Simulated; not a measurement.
# Cr3Er, PBE: a self-consistent calculation at fixed positions

Program: an electronic-structure code (development build), plane waves with its own PAW datasets. The cell is a known structure type with other elements put in, at an estimated volume. It was generated, and needn't be a real material.

## Input

Lengths are in Å, energies in eV and positions fractional. Keys for the starting density, mixing and convergence are left out.

```yaml
crystal:
  lattice:
    - [3.965166, 0.0, 0.0]
    - [0.0, 3.965166, 0.0]
    - [0.0, 0.0, 3.965166]
  atoms:
    - { symbol: Cr, position: [0.0, 0.5, 0.5] }
    - { symbol: Cr, position: [0.5, 0.0, 0.5] }
    - { symbol: Cr, position: [0.5, 0.5, 0.0] }
    - { symbol: Er, position: [0.0, 0.0, 0.0] }
kpoints:
  mp_grid: { grid: [5, 5, 5], shift: [0.0, 0.0, 0.0] }
magnetization:
  spin_polarized: false
scf:
  occupations: { method: fermi_dirac }
  lower_state_search: "off"
hamiltonian:
  pseudopotentials: { kind: paw }
  xc: pbe
basis:
  ecutwfc: 420
```

## Result

- Free energy: -22215.6071 eV per cell, -5553.9018 eV per atom (its zero depends on the PAW datasets)
- Energy extrapolated to zero smearing: -22215.3047 eV per cell
- Valence electrons: 64
- k-points at the start of the run: 10
- Spin: not polarised

Electrons near each atom are the smooth valence density's integral over a sphere (radii in Å: Cr 1.40, Er 1.40). The spheres may overlap, only waves up to 11 Å⁻¹ are summed, and the values aren't ionic charges.

| Atom | Electrons |
|---|---|
| Cr 1 | 13.38 |
| Cr 2 | 13.38 |
| Cr 3 | 13.38 |
| Er 4 | 20.46 |

Long-wave Fourier components of the smooth valence density, as its integral over the cell times exp(-iG·r), in electrons:

| h k l | d, Å | Re | Im |
|---|---|---|---|
| 0 0 1 | 3.965 | 6.03 | 0.00 |
| 0 1 0 | 3.965 | 6.03 | 0.00 |
| 1 0 0 | 3.965 | 6.03 | 0.00 |
| 0 1 1 | 2.804 | 4.94 | 0.00 |
| 0 1 -1 | 2.804 | 4.94 | 0.00 |
| 1 0 1 | 2.804 | 4.94 | 0.00 |
| 1 0 -1 | 2.804 | 4.94 | 0.00 |
| 1 1 0 | 2.804 | 4.94 | 0.00 |
| 1 -1 0 | 2.804 | 4.94 | 0.00 |
| 1 1 1 | 2.289 | 34.2 | 0.00 |
| 1 1 -1 | 2.289 | 34.2 | 0.00 |
| 1 -1 1 | 2.289 | 34.2 | 0.00 |
| 1 -1 -1 | 2.289 | 34.2 | 0.00 |
| 0 0 2 | 1.983 | 29.5 | 0.00 |

This state isn't known to be the ground state.
